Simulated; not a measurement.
# Y2As2Au2O2, BLYP: a self-consistent calculation at fixed positions

Program: an electronic-structure code (development build), plane waves with its own PAW datasets. The cell is a known structure type with other elements put in, at an estimated volume. It was generated, and needn't be a real material.

## Input

Lengths are in Å, energies in eV and positions fractional. Keys for the starting density, mixing and convergence are left out.

```yaml
crystal:
  lattice:
    - [3.99351, 0.0, 0.0]
    - [0.0, 3.99351, 0.0]
    - [0.0, 0.0, 8.739979]
  atoms:
    - { symbol: "Y", position: [0.25, 0.25, 0.1239] }
    - { symbol: "Y", position: [0.75, 0.75, 0.8761] }
    - { symbol: As, position: [0.25, 0.25, 0.6951] }
    - { symbol: As, position: [0.75, 0.75, 0.3049] }
    - { symbol: Au, position: [0.75, 0.25, 0.5] }
    - { symbol: Au, position: [0.25, 0.75, 0.5] }
    - { symbol: O, position: [0.75, 0.25, 0.0] }
    - { symbol: O, position: [0.25, 0.75, 0.0] }
kpoints:
  mp_grid: { grid: [5, 5, 2], shift: [0.5, 0.5, 0.0] }
magnetization:
  spin_polarized: false
scf:
  occupations: { method: fermi_dirac }
  lower_state_search: "off"
hamiltonian:
  pseudopotentials: { kind: paw }
  xc: blyp
basis:
  ecutwfc: 420
```

## Result

- Free energy: -44954.3099 eV per cell, -5619.2887 eV per atom (its zero depends on the PAW datasets)
- Energy extrapolated to zero smearing: -44954.2562 eV per cell
- Valence electrons: 102
- k-points at the start of the run: 12
- Spin: not polarised

Electrons near each atom are the smooth valence density's integral over a sphere (radii in Å: Y 1.40, As 1.40, Au 1.40, O 0.95). The spheres may overlap, only waves up to 11 Å⁻¹ are summed, and the values aren't ionic charges.

| Atom | Electrons |
|---|---|
| Y 1 | 8.95 |
| Y 2 | 8.95 |
| As 3 | 14.19 |
| As 4 | 14.19 |
| Au 5 | 18.04 |
| Au 6 | 18.04 |
| O 7 | 5.75 |
| O 8 | 5.75 |

Long-wave Fourier components of the smooth valence density, as its integral over the cell times exp(-iG·r), in electrons:

| h k l | d, Å | Re | Im |
|---|---|---|---|
| 0 0 1 | 8.740 | -19.6 | 0.00 |
| 0 0 2 | 4.370 | 22.0 | 0.00 |
| 0 1 1 | 3.632 | 12.3 | 0.00 |
| 0 1 -1 | 3.632 | -12.3 | 0.00 |
| 1 0 1 | 3.632 | 12.3 | 0.00 |
| 1 0 -1 | 3.632 | -12.3 | 0.00 |
| 0 1 2 | 2.948 | -22.9 | 0.00 |
| 0 1 -2 | 2.948 | 22.9 | 0.00 |
| 1 0 2 | 2.948 | -22.9 | 0.00 |
| 1 0 -2 | 2.948 | 22.9 | 0.00 |
| 0 0 3 | 2.913 | -3.91 | 0.00 |
| 1 1 0 | 2.824 | 1.92 | 0.00 |
| 1 -1 0 | 2.824 | -1.92 | 0.00 |
| 1 1 1 | 2.687 | -12.9 | 0.00 |

This state isn't known to be the ground state.
